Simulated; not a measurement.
# Sn2Ge2Tm, PBE: a self-consistent calculation at fixed positions

Program: an electronic-structure code (development build), plane waves with its own PAW datasets. The cell is a known structure type with other elements put in, then strained and with its atoms displaced. It was generated, and needn't be a real material.

## Input

Lengths are in Å, energies in eV and positions fractional. Keys for the starting density, mixing and convergence are left out.

```yaml
crystal:
  lattice:
    - [2.208509, 3.442665, -0.098921]
    - [-1.902248, 3.265845, -0.075306]
    - [-0.152134, -2.449346, 8.334767]
  atoms:
    - { symbol: Sn, position: [0.028428, 0.962992, 0.97466] }
    - { symbol: Sn, position: [0.668217, 0.463295, 0.752264] }
    - { symbol: Ge, position: [0.37533, 0.418376, 0.159315] }
    - { symbol: Ge, position: [0.145111, 0.205058, 0.582517] }
    - { symbol: Tm, position: [0.778054, 0.770978, 0.380088] }
kpoints:
  mp_grid: { grid: [5, 5, 2], shift: [0.0, 0.0, 0.0] }
magnetization:
  spin_polarized: false
scf:
  occupations: { method: fermi_dirac }
  lower_state_search: "off"
hamiltonian:
  pseudopotentials: { kind: paw }
  xc: pbe
basis:
  ecutwfc: 420
```

## Result

- Free energy: -33549.3056 eV per cell, -6709.8611 eV per atom (its zero depends on the PAW datasets)
- Energy extrapolated to zero smearing: -33549.1134 eV per cell
- Valence electrons: 79
- k-points at the start of the run: 26
- Spin: not polarised

Electrons near each atom are the smooth valence density's integral over a sphere (radii in Å: Sn 1.40, Ge 1.40, Tm 1.40). The spheres may overlap, only waves up to 11 Å⁻¹ are summed, and the values aren't ionic charges.

| Atom | Electrons |
|---|---|
| Sn 1 | 12.39 |
| Sn 2 | 12.45 |
| Ge 3 | 13.07 |
| Ge 4 | 13.20 |
| Tm 5 | 21.00 |

Long-wave Fourier components of the smooth valence density, as its integral over the cell times exp(-iG·r), in electrons:

| h k l | d, Å | Re | Im |
|---|---|---|---|
| 0 0 1 | 8.268 | -7.23 | -4.48 |
| 0 0 2 | 4.134 | 1.70 | 1.83 |
| 1 0 0 | 3.583 | 6.62 | 7.55 |
| 1 0 -1 | 3.526 | -4.62 | -14.9 |
| 1 1 -1 | 3.334 | 4.82 | -3.65 |
| 0 1 0 | 3.325 | -3.92 | 1.64 |
| 0 1 -1 | 3.262 | -14.1 | -4.44 |
| 1 1 0 | 3.186 | -4.30 | 0.59 |
| 1 0 1 | 3.092 | -1.31 | -5.65 |
| 1 1 -2 | 3.006 | 0.19 | 8.56 |
| 1 0 -2 | 2.985 | 45.6 | -14.7 |
| 0 1 1 | 2.934 | 11.9 | -3.57 |
| 0 1 -2 | 2.809 | 46.7 | -7.51 |
| 0 0 3 | 2.756 | 6.58 | -7.69 |

This state isn't known to be the ground state.
